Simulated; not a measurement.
# SnTiPtH, PBE with spin-orbit coupling: a self-consistent calculation at fixed positions

Program: an electronic-structure code (development build), plane waves with its own PAW datasets. The cell is a crystal's, with a point defect. It was generated, and needn't be a real material.

## Input

Lengths are in Å, energies in eV and positions fractional. Keys for the starting density, mixing and convergence are left out.

```yaml
crystal:
  lattice:
    - [0.00991, 3.263689, 3.241295]
    - [3.290376, -0.01951, 3.270715]
    - [3.25916, 3.261893, 0.011706]
  atoms:
    - { symbol: Sn, position: [0.489292, 0.513816, 0.489453] }
    - { symbol: Ti, position: [0.970183, 0.06054, 0.990255] }
    - { symbol: Pt, position: [0.241468, 0.222425, 0.272381] }
    - { symbol: H, position: [0.664251, 0.736361, 0.832067] }
kpoints:
  mp_grid: { grid: [5, 5, 5], shift: [0.5, 0.5, 0.0] }
magnetization:
  noncollinear: true
  spin_orbit: true
scf:
  occupations: { method: fermi_dirac }
hamiltonian:
  pseudopotentials: { kind: paw_fr }
  xc: pbe
basis:
  ecutwfc: 420
```

## Result

- Free energy: -21100.0237 eV per cell, -5275.0059 eV per atom (its zero depends on the PAW datasets)
- Energy extrapolated to zero smearing: -21099.9821 eV per cell
- Valence electrons: 45
- k-points at the start of the run: 63
- Spin: spinor wavefunctions, with every site's spin moment under 0.01 μB

Electrons near each atom are the smooth valence density's integral over a sphere (radii in Å: Sn 1.40, Ti 1.40, Pt 1.40, H 0.66). The spheres may overlap, only waves up to 11 Å⁻¹ are summed, and the values aren't ionic charges.

| Atom | Electrons |
|---|---|
| Sn 1 | 12.23 |
| Ti 2 | 10.60 |
| Pt 3 | 17.02 |
| H 4 | 0.52 |

Long-wave Fourier components of the smooth valence density, as the integral over the cell of the density times exp(-iG·r), in electrons:

| h k l | d, Å | Re | Im |
|---|---|---|---|
| 0 1 0 | 3.800 | 0.42 | -14.4 |
| 1 1 1 | 3.770 | -2.31 | 10.5 |
| 1 0 0 | 3.754 | -1.04 | -11.3 |
| 0 0 1 | 3.752 | -2.65 | -12.2 |
| 1 0 1 | 3.272 | 3.71 | 4.09 |
| 0 1 1 | 3.270 | 3.65 | -2.72 |
| 1 1 0 | 3.250 | 4.23 | -4.74 |
| 1 -1 0 | 2.321 | 19.4 | 3.30 |
| 1 2 1 | 2.320 | 19.4 | -0.89 |
| 0 1 -1 | 2.312 | 19.3 | -0.63 |
| 1 1 2 | 2.305 | 20.2 | -0.34 |
| 2 1 1 | 2.300 | 20.0 | 2.42 |
| 1 0 -1 | 2.291 | 19.7 | 2.66 |
| 0 2 1 | 1.982 | -2.84 | 3.10 |

This state isn't known to be the ground state.
